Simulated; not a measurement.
# In2Tb4, PBE +U: a self-consistent calculation at fixed positions

Program: an electronic-structure code (development build), plane waves with its own PAW datasets. The cell is a known structure type with other elements put in, at an estimated volume. It was generated, and needn't be a real material.

## Input

Lengths are in Å, energies in eV and positions fractional. Keys for the starting density, mixing and convergence are left out.

```yaml
crystal:
  lattice:
    - [2.72160307, 4.71394993, 0.0]
    - [-2.72160307, 4.71394993, 0.0]
    - [0.0, 0.0, 6.77990886]
  atoms:
    - { symbol: In, position: [0.3333, 0.3334, 0.25] }
    - { symbol: In, position: [0.6666, 0.6667, 0.75] }
    - { symbol: Tb, position: [0.3333, 0.3334, 0.75] }
    - { symbol: Tb, position: [0.6666, 0.6667, 0.25] }
    - { symbol: Tb, position: [0.0, 0.0, 0.0] }
    - { symbol: Tb, position: [0.0, 0.0, 0.5] }
kpoints:
  mp_grid: { grid: [4, 4, 3], shift: [0.0, 0.0, 0.5] }
magnetization:
  spin_polarized: true
scf:
  occupations: { method: fermi_dirac, width: 0.068 }
hamiltonian:
  pseudopotentials: { kind: paw }
  xc: pbe
  hubbard: { projectors: atomic, sites: [{ species: Tb, l: f, u_eff: 7.1 }] }
basis:
  ecutwfc: 420
```

## Result

- Free energy: -50971.5143 eV per cell, -8495.2524 eV per atom (its zero depends on the PAW datasets)
- Energy extrapolated to zero smearing: -50971.4653 eV per cell
- Valence electrons: 102
- k-points at the start of the run: 26 (the crystal's symmetry wasn't imposed)
- Spin: collinear
- Total spin moment of the cell: about 26.1 μB

Electrons near each atom are the smooth valence density's integral over a sphere (radii in Å: In 1.40, Tb 1.40). The spheres may overlap, only waves up to 11 Å⁻¹ are summed, and the values aren't ionic charges. The spin moments are the program's own, from other spheres that don't overlap.

| Atom | Electrons | Spin moment, μB |
|---|---|---|
| In 1 | 11.54 | -0.06 |
| In 2 | 11.54 | -0.06 |
| Tb 3 | 16.68 | 6.23 |
| Tb 4 | 16.68 | 6.23 |
| Tb 5 | 16.68 | 6.38 |
| Tb 6 | 16.68 | 6.38 |

Long-wave Fourier components of the smooth valence density, as its integral over the cell times exp(-iG·r), in electrons:

| h k l | d, Å | Re | Im |
|---|---|---|---|
| 1 0 0 | 4.714 | 4.70 | -0.01 |
| 0 1 0 | 4.714 | 4.70 | 0.01 |
| 1 1 0 | 4.714 | 4.72 | 0.00 |
| 1 0 1 | 3.870 | 7.50 | 0.00 |
| 1 0 -1 | 3.870 | -7.50 | 0.00 |
| 0 1 1 | 3.870 | 7.50 | 0.00 |
| 0 1 -1 | 3.870 | -7.50 | 0.00 |
| 1 1 1 | 3.870 | -7.50 | 0.00 |
| 1 1 -1 | 3.870 | 7.50 | 0.00 |
| 0 0 2 | 3.390 | -16.8 | 0.00 |
| 0 1 2 | 2.752 | 38.8 | -0.01 |
| 0 1 -2 | 2.752 | 38.8 | 0.00 |
| 1 0 2 | 2.752 | 38.8 | 0.00 |
| 1 0 -2 | 2.752 | 38.8 | 0.01 |

This state isn't known to be the ground state. An open f shell has many self-consistent states, and a run often ends in a higher one.
